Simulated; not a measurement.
# C2OH6, a composed functional: a self-consistent calculation at fixed positions

Program: an electronic-structure code (development build), plane waves with its own PAW datasets. The system is an isolated atom, molecule or cluster in a periodic box.

## Input

Lengths are in Å, energies in eV and positions fractional. Keys for the starting density, mixing and convergence are left out.

```yaml
crystal:
  lattice:
    - [14.001702, 0.0, 0.0]
    - [0.0, 14.174519, 0.0]
    - [0.0, 0.0, 14.41787]
  atoms:
    - { symbol: C, position: [0.51526617, 0.446504827, 0.470858713] }
    - { symbol: C, position: [0.485972969, 0.5389729, 0.465886164] }
    - { symbol: O, position: [0.586345828, 0.426887547, 0.550449847] }
    - { symbol: H, position: [0.459390104, 0.408610859, 0.491710619] }
    - { symbol: H, position: [0.54086388, 0.425009166, 0.401714153] }
    - { symbol: H, position: [0.485552475, 0.571662445, 0.532997949] }
    - { symbol: H, position: [0.413654172, 0.550883352, 0.444042343] }
    - { symbol: H, position: [0.526658746, 0.591389141, 0.425784179] }
    - { symbol: H, position: [0.544245902, 0.440559043, 0.598285847] }
kpoints:
  mp_grid: { grid: [1, 1, 1], shift: [0.0, 0.0, 0.0] }
magnetization:
  spin_polarized: false
scf:
  occupations: { method: fermi_dirac, width: 0.0141 }
  lower_state_search: "off"
hamiltonian:
  pseudopotentials: { kind: paw }
  xc:
    exchange: { pbe: { weight: 1.0, kappa: 0.868, mu: 0.1715 } }
    correlation: { pbe: { weight: 1.0, beta: 0.0428 } }
basis:
  ecutwfc: 420
```

## Result

- Free energy: -1159.2062 eV per cell, -128.8007 eV per atom (its zero depends on the PAW datasets)
- Energy extrapolated to zero smearing: -1159.2062 eV per cell
- Valence electrons: 20
- k-points at the start of the run: 1
- Spin: not polarised

Electrons near each atom are the smooth valence density's integral over a sphere (radii in Å: C 1.06, O 0.95, H 0.66). The spheres may overlap, only waves up to 11 Å⁻¹ are summed, and the values aren't ionic charges.

| Atom | Electrons |
|---|---|
| C 1 | 4.87 |
| C 2 | 4.92 |
| O 3 | 5.88 |
| H 4 | 1.03 |
| H 5 | 0.86 |
| H 6 | 0.90 |
| H 7 | 0.89 |
| H 8 | 0.87 |
| H 9 | 1.18 |

Long-wave Fourier components of the smooth valence density, as its integral over the cell times exp(-iG·r), in electrons:

| h k l | d, Å | Re | Im |
|---|---|---|---|
| 0 0 1 | 14.418 | -18.7 | -0.29 |
| 0 1 0 | 14.175 | -18.0 | -3.09 |
| 1 0 0 | 14.002 | -18.4 | 3.09 |
| 0 1 1 | 10.108 | 17.7 | 3.18 |
| 0 1 -1 | 10.108 | 15.8 | 2.54 |
| 1 0 1 | 10.045 | 16.0 | -2.31 |
| 1 0 -1 | 10.045 | 18.3 | -3.32 |
| 1 1 0 | 9.961 | 18.3 | -0.05 |
| 1 -1 0 | 9.961 | 14.8 | -5.33 |
| 1 1 1 | 8.195 | -16.9 | -0.10 |
| 1 1 -1 | 8.195 | -17.3 | 0.12 |
| 1 -1 1 | 8.195 | -12.0 | 4.00 |
| 1 -1 -1 | 8.195 | -15.6 | 5.78 |
| 0 0 2 | 7.209 | 15.0 | 0.45 |

This state isn't known to be the ground state.
